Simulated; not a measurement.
# K4Ge2As4, PBE: a self-consistent calculation at fixed positions

Program: an electronic-structure code (development build), plane waves with its own PAW datasets. The cell is disordered. It was generated, and needn't be a real material.

## Input

Lengths are in Å, energies in eV and positions fractional. Keys for the starting density, mixing and convergence are left out.

```yaml
crystal:
  lattice:
    - [7.335662, -0.298067, 0.940341]
    - [0.491259, 5.851511, -4.327334]
    - [0.355876, 1.722758, 6.520371]
  atoms:
    - { symbol: K, position: [0.636411, 0.47749, 0.079281] }
    - { symbol: K, position: [0.283408, 0.197923, 0.334465] }
    - { symbol: K, position: [0.873444, 0.950521, 0.072281] }
    - { symbol: K, position: [0.339487, 0.941126, 0.722346] }
    - { symbol: Ge, position: [0.972387, 0.503428, 0.701228] }
    - { symbol: Ge, position: [0.190362, 0.588927, 0.232717] }
    - { symbol: As, position: [0.651614, 0.590608, 0.594005] }
    - { symbol: As, position: [0.935504, 0.834754, 0.549177] }
    - { symbol: As, position: [0.720342, 0.147759, 0.590097] }
    - { symbol: As, position: [0.321246, 0.526316, 0.80926] }
kpoints:
  mp_grid: { grid: [3, 3, 3], shift: [0.5, 0.5, 0.5] }
magnetization:
  spin_polarized: false
scf:
  occupations: { method: fermi_dirac }
  lower_state_search: "off"
hamiltonian:
  pseudopotentials: { kind: paw }
  xc: pbe
basis:
  ecutwfc: 420
```

## Result

- Free energy: -34165.4586 eV per cell, -3416.5459 eV per atom (its zero depends on the PAW datasets)
- Energy extrapolated to zero smearing: -34165.3715 eV per cell
- Valence electrons: 124
- k-points at the start of the run: 14
- Spin: not polarised

Electrons near each atom are the smooth valence density's integral over a sphere (radii in Å: K 1.40, Ge 1.40, As 1.40). The spheres may overlap, only waves up to 11 Å⁻¹ are summed, and the values aren't ionic charges.

| Atom | Electrons |
|---|---|
| K 1 | 7.86 |
| K 2 | 7.83 |
| K 3 | 7.84 |
| K 4 | 7.85 |
| Ge 5 | 12.56 |
| Ge 6 | 12.57 |
| As 7 | 13.82 |
| As 8 | 13.82 |
| As 9 | 13.77 |
| As 10 | 13.85 |

Long-wave Fourier components of the smooth valence density, as its integral over the cell times exp(-iG·r), in electrons:

| h k l | d, Å | Re | Im |
|---|---|---|---|
| 1 0 0 | 7.299 | 8.17 | 5.40 |
| 0 1 0 | 6.791 | -24.4 | 14.4 |
| 0 0 1 | 6.207 | -24.9 | 25.1 |
| 0 1 -1 | 5.734 | -3.13 | 6.08 |
| 1 0 1 | 5.155 | -18.2 | -19.3 |
| 1 1 0 | 5.024 | 8.96 | 23.9 |
| 1 -1 0 | 4.921 | 2.99 | 0.33 |
| 1 -1 1 | 4.827 | 0.09 | 2.79 |
| 1 0 -1 | 4.393 | 5.25 | -13.7 |
| 1 1 -1 | 4.247 | -0.31 | -0.25 |
| 0 1 1 | 3.926 | -12.0 | -9.45 |
| 2 0 0 | 3.650 | -20.1 | 6.31 |
| 1 1 1 | 3.635 | 14.1 | -1.13 |
| 0 2 -1 | 3.575 | 17.5 | -6.21 |

This state isn't known to be the ground state.
